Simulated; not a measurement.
# Cd2F4, PBE: a self-consistent calculation at fixed positions

Program: an electronic-structure code (development build), plane waves with its own PAW datasets. The cell is strained, with displaced atoms. It was generated, and needn't be a real material.

## Input

Lengths are in Å, energies in eV and positions fractional. Keys for the starting density, mixing and convergence are left out.

```yaml
crystal:
  lattice:
    - [-2.706369, 5.626348, 2.651975]
    - [2.744017, -0.033667, 2.756958]
    - [2.717747, 2.822562, -0.007397]
  atoms:
    - { symbol: Cd, position: [0.033645, 0.045152, 0.978026] }
    - { symbol: Cd, position: [0.506368, 0.556537, 0.987473] }
    - { symbol: F, position: [0.081598, 0.388715, 0.277059] }
    - { symbol: F, position: [0.610238, 0.808169, 0.24074] }
    - { symbol: F, position: [0.364695, 0.155447, 0.750441] }
    - { symbol: F, position: [0.856777, 0.638604, 0.75931] }
kpoints:
  mp_grid: { grid: [3, 5, 6], shift: [0.0, 0.5, 0.0] }
magnetization:
  spin_polarized: false
scf:
  occupations: { method: fermi_dirac }
  lower_state_search: "off"
hamiltonian:
  pseudopotentials: { kind: paw }
  xc: pbe
basis:
  ecutwfc: 420
```

## Result

- Free energy: -19743.2765 eV per cell, -3290.5461 eV per atom (its zero depends on the PAW datasets)
- Energy extrapolated to zero smearing: -19743.2765 eV per cell
- Valence electrons: 68
- k-points at the start of the run: 46
- Spin: not polarised

Electrons near each atom are the smooth valence density's integral over a sphere (radii in Å: Cd 1.40, F 0.96). The spheres may overlap, only waves up to 11 Å⁻¹ are summed, and the values aren't ionic charges.

| Atom | Electrons |
|---|---|
| Cd 1 | 18.55 |
| Cd 2 | 18.67 |
| F 3 | 6.69 |
| F 4 | 6.73 |
| F 5 | 6.71 |
| F 6 | 6.68 |

Long-wave Fourier components of the smooth valence density, as its integral over the cell times exp(-iG·r), in electrons:

| h k l | d, Å | Re | Im |
|---|---|---|---|
| 1 0 0 | 6.297 | 0.07 | -1.76 |
| 1 0 1 | 3.398 | -0.24 | -1.41 |
| 0 1 0 | 3.340 | -2.56 | 2.30 |
| 0 1 1 | 3.301 | 3.15 | 4.81 |
| 1 -1 0 | 3.230 | 29.8 | 5.00 |
| 0 0 1 | 3.188 | 27.4 | 3.09 |
| 1 1 1 | 3.179 | 22.3 | -10.0 |
| 2 0 0 | 3.149 | 28.4 | -6.04 |
| 2 0 1 | 2.826 | 4.63 | -8.48 |
| 1 1 0 | 2.734 | 2.67 | -13.9 |
| 1 -1 -1 | 2.721 | 5.38 | -1.21 |
| 2 -1 0 | 2.560 | -3.12 | -2.70 |
| 2 1 1 | 2.527 | 1.12 | -2.35 |
| 1 0 -1 | 2.495 | -1.99 | -1.26 |

This state isn't known to be the ground state.
